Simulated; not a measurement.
# H4O8S2B, PBE: a self-consistent calculation at fixed positions

Program: an electronic-structure code (development build), plane waves with its own PAW datasets. The cell is a crystal's, with a point defect. It was generated, and needn't be a real material.

## Input

Lengths are in Å, energies in eV and positions fractional. Keys for the starting density, mixing and convergence are left out.

```yaml
crystal:
  lattice:
    - [4.383841, 2.721666, 0.011153]
    - [4.234483, -2.480431, 0.000187]
    - [-1.078931, -2.647091, -8.505009]
  atoms:
    - { symbol: H, position: [0.339526, 0.798178, 0.855409] }
    - { symbol: H, position: [0.84614, 0.510465, 0.648217] }
    - { symbol: H, position: [0.660758, 0.195917, 0.147528] }
    - { symbol: H, position: [0.160568, 0.489487, 0.3589] }
    - { symbol: O, position: [0.600958, 0.903667, 0.82107] }
    - { symbol: O, position: [0.767207, 0.22589, 0.673599] }
    - { symbol: O, position: [0.402879, 0.087526, 0.174483] }
    - { symbol: O, position: [0.234667, 0.775578, 0.32399] }
    - { symbol: S, position: [0.825655, 0.923236, 0.748618] }
    - { symbol: S, position: [0.173259, 0.079408, 0.248056] }
    - { symbol: O, position: [0.166344, 0.754778, 0.877546] }
    - { symbol: O, position: [0.861309, 0.711951, 0.618574] }
    - { symbol: O, position: [0.836082, 0.240594, 0.120332] }
    - { symbol: O, position: [0.139615, 0.28305, 0.379672] }
    - { symbol: B, position: [0.656012, 0.289362, 0.412911] }
kpoints:
  mp_grid: { grid: [4, 4, 2], shift: [0.0, 0.0, 0.0] }
magnetization:
  spin_polarized: false
scf:
  occupations: { method: fermi_dirac }
  lower_state_search: "off"
hamiltonian:
  pseudopotentials: { kind: paw }
  xc: pbe
basis:
  ecutwfc: 420
```

## Result

- Free energy: -6550.9129 eV per cell, -436.7275 eV per atom (its zero depends on the PAW datasets)
- Energy extrapolated to zero smearing: -6550.8475 eV per cell
- Valence electrons: 67
- k-points at the start of the run: 20
- Spin: not polarised

Electrons near each atom are the smooth valence density's integral over a sphere (radii in Å: H 0.66, O 0.95, S 1.32, B 1.15). The spheres may overlap, only waves up to 11 Å⁻¹ are summed, and the values aren't ionic charges.

| Atom | Electrons |
|---|---|
| H 1 | 0.79 |
| H 2 | 0.83 |
| H 3 | 0.73 |
| H 4 | 0.79 |
| O 5 | 5.82 |
| O 6 | 5.92 |
| O 7 | 5.81 |
| O 8 | 5.92 |
| S 9 | 9.01 |
| S 10 | 9.06 |
| O 11 | 5.86 |
| O 12 | 5.91 |
| O 13 | 5.86 |
| O 14 | 5.90 |
| B 15 | 2.03 |

Long-wave Fourier components of the smooth valence density, as its integral over the cell times exp(-iG·r), in electrons:

| h k l | d, Å | Re | Im |
|---|---|---|---|
| 0 0 1 | 8.498 | -2.44 | -1.35 |
| 1 0 -1 | 4.474 | 14.4 | -2.14 |
| 1 0 0 | 4.327 | 6.75 | 1.63 |
| 1 1 0 | 4.274 | 1.62 | 0.36 |
| 0 1 0 | 4.258 | 13.4 | -1.66 |
| 0 0 2 | 4.249 | -17.9 | 1.36 |
| 0 1 1 | 4.144 | -8.57 | 1.40 |
| 1 1 -1 | 4.013 | 15.7 | 0.43 |
| 1 0 -2 | 3.671 | -18.0 | 1.46 |
| 1 1 1 | 3.649 | -7.98 | -1.38 |
| 0 1 -1 | 3.540 | 19.6 | 1.48 |
| 1 0 1 | 3.439 | -21.7 | -0.73 |
| 0 1 2 | 3.352 | -21.9 | -1.54 |
| 1 1 -2 | 3.209 | 1.15 | -0.97 |

This state isn't known to be the ground state.
